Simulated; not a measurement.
# Co2B2Bi, HSE06: a self-consistent calculation at fixed positions

Program: an electronic-structure code (development build), plane waves with its own PAW datasets. The cell is a known structure type with other elements put in, at an estimated volume. It was generated, and needn't be a real material.

## Input

Lengths are in Å, energies in eV and positions fractional. Keys for the starting density, mixing and convergence are left out.

```yaml
crystal:
  lattice:
    - [0.0, 3.76984, 0.0]
    - [3.76984, 0.0, 0.0]
    - [1.88492, 1.88492, -5.464113]
  atoms:
    - { symbol: Co, position: [0.75, 0.25, 0.5] }
    - { symbol: Co, position: [0.25, 0.75, 0.5] }
    - { symbol: B, position: [0.375, 0.375, 0.25] }
    - { symbol: B, position: [0.625, 0.625, 0.75] }
    - { symbol: Bi, position: [0.0, 0.0, 0.0] }
kpoints:
  mp_grid: { grid: [3, 3, 2], shift: [0, 0, 0] }
magnetization:
  spin_polarized: false
scf:
  occupations: { method: fermi_dirac }
hamiltonian:
  pseudopotentials: { kind: paw }
  xc: hse06
basis:
  ecutwfc: 420
```

## Result

The hybrid ran on the mesh above. Its free energy and density were then corrected to a 5×5×4 mesh, by adding the change that a PBE run showed between the two meshes.

- Free energy: -22954.1555 eV per cell, -4590.8311 eV per atom (its zero depends on the PAW datasets)
- Valence electrons: 55
- k-points at the start of the run: 8
- Spin: not polarised

Electrons near each atom are the smooth valence density's integral over a sphere (radii in Å: Co 1.39, B 1.15, Bi 1.40). The spheres may overlap, only waves up to 11 Å⁻¹ are summed, and the values aren't ionic charges.

| Atom | Electrons |
|---|---|
| Co 1 | 16.61 |
| Co 2 | 16.61 |
| B 3 | 2.36 |
| B 4 | 2.36 |
| Bi 5 | 12.53 |

Long-wave Fourier components of the smooth valence density, as its integral over the cell times exp(-iG·r), in electrons:

| h k l | d, Å | Re | Im |
|---|---|---|---|
| 0 0 1 | 5.464 | -18.9 | 0.00 |
| 0 1 0 | 3.564 | 6.90 | 0.00 |
| 0 1 1 | 3.564 | 6.90 | 0.00 |
| 1 0 0 | 3.564 | 6.90 | 0.00 |
| 1 0 1 | 3.564 | 6.90 | 0.00 |
| 0 0 2 | 2.732 | 28.8 | 0.00 |
| 1 1 1 | 2.666 | -14.8 | 0.00 |
| 1 -1 0 | 2.666 | -14.8 | 0.00 |
| 0 1 2 | 2.620 | 8.09 | 0.00 |
| 0 1 -1 | 2.620 | 8.10 | 0.00 |
| 1 0 2 | 2.620 | 8.09 | 0.00 |
| 1 0 -1 | 2.620 | 8.10 | 0.00 |
| 1 1 0 | 2.396 | 27.9 | 0.00 |
| 1 1 2 | 2.396 | 27.9 | 0.00 |

This state isn't known to be the ground state.
